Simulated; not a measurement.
# Na8F7, PBE: a self-consistent calculation at fixed positions

Program: an electronic-structure code (development build), plane waves with its own PAW datasets. The cell is a crystal's, with a point defect. It was generated, and needn't be a real material.

## Input

Lengths are in Å, energies in eV and positions fractional. Keys for the starting density, mixing and convergence are left out.

```yaml
crystal:
  lattice:
    - [0.0, 4.59853529, 4.59853529]
    - [4.59853529, 0.0, 4.59853529]
    - [4.59853529, 4.59853529, 0.0]
  atoms:
    - { symbol: Na, position: [0.0, 0.0, 0.0] }
    - { symbol: Na, position: [0.0, 0.0, 0.5], spin: 0.1667 }
    - { symbol: Na, position: [0.0, 0.5, 0.0], spin: 0.1667 }
    - { symbol: Na, position: [0.0, 0.5, 0.5], spin: 0.1667 }
    - { symbol: Na, position: [0.5, 0.0, 0.0], spin: 0.1667 }
    - { symbol: Na, position: [0.5, 0.0, 0.5], spin: 0.1667 }
    - { symbol: Na, position: [0.5, 0.5, 0.0], spin: 0.1667 }
    - { symbol: Na, position: [0.5, 0.5, 0.5] }
    - { symbol: F, position: [0.25, 0.25, 0.25] }
    - { symbol: F, position: [0.25, 0.25, 0.75] }
    - { symbol: F, position: [0.25, 0.75, 0.25] }
    - { symbol: F, position: [0.25, 0.75, 0.75] }
    - { symbol: F, position: [0.75, 0.25, 0.25] }
    - { symbol: F, position: [0.75, 0.25, 0.75] }
    - { symbol: F, position: [0.75, 0.75, 0.25] }
kpoints:
  mp_grid: { grid: [4, 4, 4], shift: [0.0, 0.0, 0.0] }
magnetization:
  spin_polarized: true
scf:
  occupations: { method: fermi_dirac, width: 0.011 }
hamiltonian:
  pseudopotentials: { kind: paw }
  xc: pbe
basis:
  ecutwfc: 420
```

## Result

- Free energy: -17567.1990 eV per cell, -1171.1466 eV per atom (its zero depends on the PAW datasets)
- Energy extrapolated to zero smearing: -17567.1987 eV per cell
- Valence electrons: 121
- k-points at the start of the run: 8
- Spin: collinear
- Total spin moment of the cell: about -1.0 μB

Electrons near each atom are the smooth valence density's integral over a sphere (radii in Å: Na 1.40, F 0.96). The spheres may overlap, only waves up to 11 Å⁻¹ are summed, and the values aren't ionic charges. The spin moments are the program's own, from other spheres that don't overlap.

| Atom | Electrons | Spin moment, μB |
|---|---|---|
| Na 1 | 8.49 | 0.00 |
| Na 2 | 8.46 | -0.02 |
| Na 3 | 8.46 | -0.02 |
| Na 4 | 8.46 | -0.02 |
| Na 5 | 8.46 | -0.02 |
| Na 6 | 8.46 | -0.02 |
| Na 7 | 8.46 | -0.02 |
| Na 8 | 8.49 | 0.00 |
| F 9 | 6.73 | 0.00 |
| F 10 | 6.73 | -0.01 |
| F 11 | 6.73 | -0.01 |
| F 12 | 6.73 | -0.01 |
| F 13 | 6.73 | -0.01 |
| F 14 | 6.73 | -0.01 |
| F 15 | 6.73 | -0.01 |

Long-wave Fourier components of the smooth valence density, as its integral over the cell times exp(-iG·r), in electrons:

| h k l | d, Å | Re | Im |
|---|---|---|---|
| 0 0 1 | 5.310 | 0.00 | -6.52 |
| 0 1 0 | 5.310 | 0.00 | -6.52 |
| 1 0 0 | 5.310 | 0.00 | -6.52 |
| 1 1 1 | 5.310 | 0.00 | 6.52 |
| 0 1 1 | 4.598 | 6.36 | 0.00 |
| 1 0 1 | 4.598 | 6.36 | 0.00 |
| 1 1 0 | 4.598 | 6.36 | 0.00 |
| 1 2 1 | 3.252 | -5.69 | 0.00 |
| 2 1 1 | 3.252 | -5.69 | 0.00 |
| 0 1 -1 | 3.252 | -5.69 | 0.00 |
| 1 0 -1 | 3.252 | -5.69 | 0.00 |
| 1 1 2 | 3.252 | -5.69 | 0.00 |
| 1 -1 0 | 3.252 | -5.69 | 0.00 |
| 0 1 2 | 2.773 | 0.00 | 5.25 |

This state isn't known to be the ground state.
